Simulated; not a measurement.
# H3LiEu, PBEsol: a self-consistent calculation at fixed positions

Program: an electronic-structure code (development build), plane waves with its own PAW datasets. The cell is a slab in vacuum. It was generated, and needn't be a real material.

## Input

Lengths are in Å, energies in eV and positions fractional. Keys for the starting density, mixing and convergence are left out.

```yaml
crystal:
  lattice:
    - [5.212346, 0.0, 0.0]
    - [0.14536, -3.626978, 0.0]
    - [0.0, 0.0, 18.41978797]
  atoms:
    - { symbol: H, position: [0.372018, 0.011902, 0.46146025] }
    - { symbol: H, position: [0.877822, 0.981995, 0.46605492] }
    - { symbol: H, position: [0.636242, 0.533366, 0.53853975] }
    - { symbol: Li, position: [0.632557, 0.99615, 0.53525196] }
    - { symbol: Eu, position: [0.134438, 0.489893, 0.53624594] }
kpoints:
  mp_grid: { grid: [4, 5, 1], shift: [0.5, 0.5, 0.0] }
magnetization:
  spin_polarized: false
scf:
  occupations: { method: fermi_dirac }
  lower_state_search: "off"
hamiltonian:
  pseudopotentials: { kind: paw }
  xc: pbesol
efield:
  axis: 3
  dipole_correction: true
basis:
  ecutwfc: 420
```

## Result

- Free energy: -8907.1137 eV per cell, -1781.4227 eV per atom (its zero depends on the PAW datasets)
- Energy extrapolated to zero smearing: -8906.6531 eV per cell
- Valence electrons: 23
- k-points at the start of the run: 10
- Spin: not polarised

Electrons near each atom are the smooth valence density's integral over a sphere (radii in Å: H 0.66, Li 1.40, Eu 1.40). The spheres may overlap, only waves up to 11 Å⁻¹ are summed, and the values aren't ionic charges.

| Atom | Electrons |
|---|---|
| H 1 | 0.57 |
| H 2 | 0.58 |
| H 3 | 0.62 |
| Li 4 | 3.01 |
| Eu 5 | 14.67 |

Long-wave Fourier components of the smooth valence density, as its integral over the cell times exp(-iG·r), in electrons:

| h k l | d, Å | Re | Im |
|---|---|---|---|
| 0 0 1 | 18.420 | -22.0 | 4.11 |
| 0 0 2 | 9.210 | 19.3 | -7.56 |
| 0 0 3 | 6.140 | -15.5 | 9.99 |
| 1 0 0 | 5.208 | 6.63 | -7.49 |
| 1 0 1 | 5.012 | -4.76 | 8.67 |
| 1 0 -1 | 5.012 | -8.01 | 5.73 |
| 0 0 4 | 4.605 | 11.1 | -11.3 |
| 1 0 2 | 4.534 | 2.63 | -9.13 |
| 1 0 -2 | 4.534 | 8.71 | -3.61 |
| 1 0 3 | 3.972 | -0.52 | 8.85 |
| 1 0 -3 | 3.972 | -8.72 | 1.43 |
| 0 0 5 | 3.684 | -6.85 | 11.6 |
| 0 1 0 | 3.627 | -8.10 | -0.42 |
| 0 1 1 | 3.559 | 7.88 | -2.21 |

This state isn't known to be the ground state.
